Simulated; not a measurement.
# NaGe2As2, HSE06: a self-consistent calculation at fixed positions

Program: an electronic-structure code (development build), plane waves with its own PAW datasets. The cell is a known structure type with other elements put in, then strained and with its atoms displaced. It was generated, and needn't be a real material.

## Input

Lengths are in Å, energies in eV and positions fractional. Keys for the starting density, mixing and convergence are left out.

```yaml
crystal:
  lattice:
    - [3.850248, 0.026463, -0.016804]
    - [-1.902207, 3.3298, -0.019634]
    - [-1.95605, 1.026814, 8.838549]
  atoms:
    - { symbol: Na, position: [0.035722, 0.054827, 0.977384] }
    - { symbol: Ge, position: [0.195577, 0.786979, 0.642754] }
    - { symbol: Ge, position: [0.780904, 0.200173, 0.371108] }
    - { symbol: As, position: [0.414356, 0.569896, 0.221846] }
    - { symbol: As, position: [0.584875, 0.427539, 0.776037] }
kpoints:
  mp_grid: { grid: [4, 4, 1], shift: [0, 0, 0] }
magnetization:
  spin_polarized: false
scf:
  occupations: { method: cold, width: 0.0162 }
hamiltonian:
  pseudopotentials: { kind: paw }
  xc: hse06
basis:
  ecutwfc: 420
```

## Result

The hybrid ran on the mesh above. Its free energy and density were then corrected to a 5×5×2 mesh, by adding the change that a PBE run showed between the two meshes.

- Free energy: -19793.3160 eV per cell, -3958.6632 eV per atom (its zero depends on the PAW datasets)
- Valence electrons: 67
- k-points at the start of the run: 10
- Spin: not polarised

Electrons near each atom are the smooth valence density's integral over a sphere (radii in Å: Na 1.40, Ge 1.40, As 1.40). The spheres may overlap, only waves up to 11 Å⁻¹ are summed, and the values aren't ionic charges.

| Atom | Electrons |
|---|---|
| Na 1 | 8.34 |
| Ge 2 | 12.79 |
| Ge 3 | 12.71 |
| As 4 | 14.04 |
| As 5 | 14.17 |

Long-wave Fourier components of the smooth valence density, as its integral over the cell times exp(-iG·r), in electrons:

| h k l | d, Å | Re | Im |
|---|---|---|---|
| 0 0 1 | 8.838 | -4.15 | 1.97 |
| 0 0 2 | 4.419 | -18.8 | 2.10 |
| 0 1 0 | 3.323 | -7.41 | -2.29 |
| 1 0 0 | 3.323 | -6.39 | -1.19 |
| 1 -1 -1 | 3.291 | -5.12 | 0.30 |
| 1 0 -1 | 3.266 | -4.06 | -4.58 |
| 0 1 1 | 3.228 | -5.64 | -1.28 |
| 1 -1 0 | 3.218 | 1.32 | 0.15 |
| 0 1 -1 | 3.005 | 4.69 | -2.25 |
| 1 0 1 | 2.975 | 4.13 | -0.35 |
| 1 -1 -2 | 2.965 | 2.39 | 0.65 |
| 0 0 3 | 2.946 | 12.0 | 0.50 |
| 1 0 -2 | 2.856 | 41.7 | -0.61 |
| 1 -1 1 | 2.813 | 41.5 | 1.51 |

This state isn't known to be the ground state.
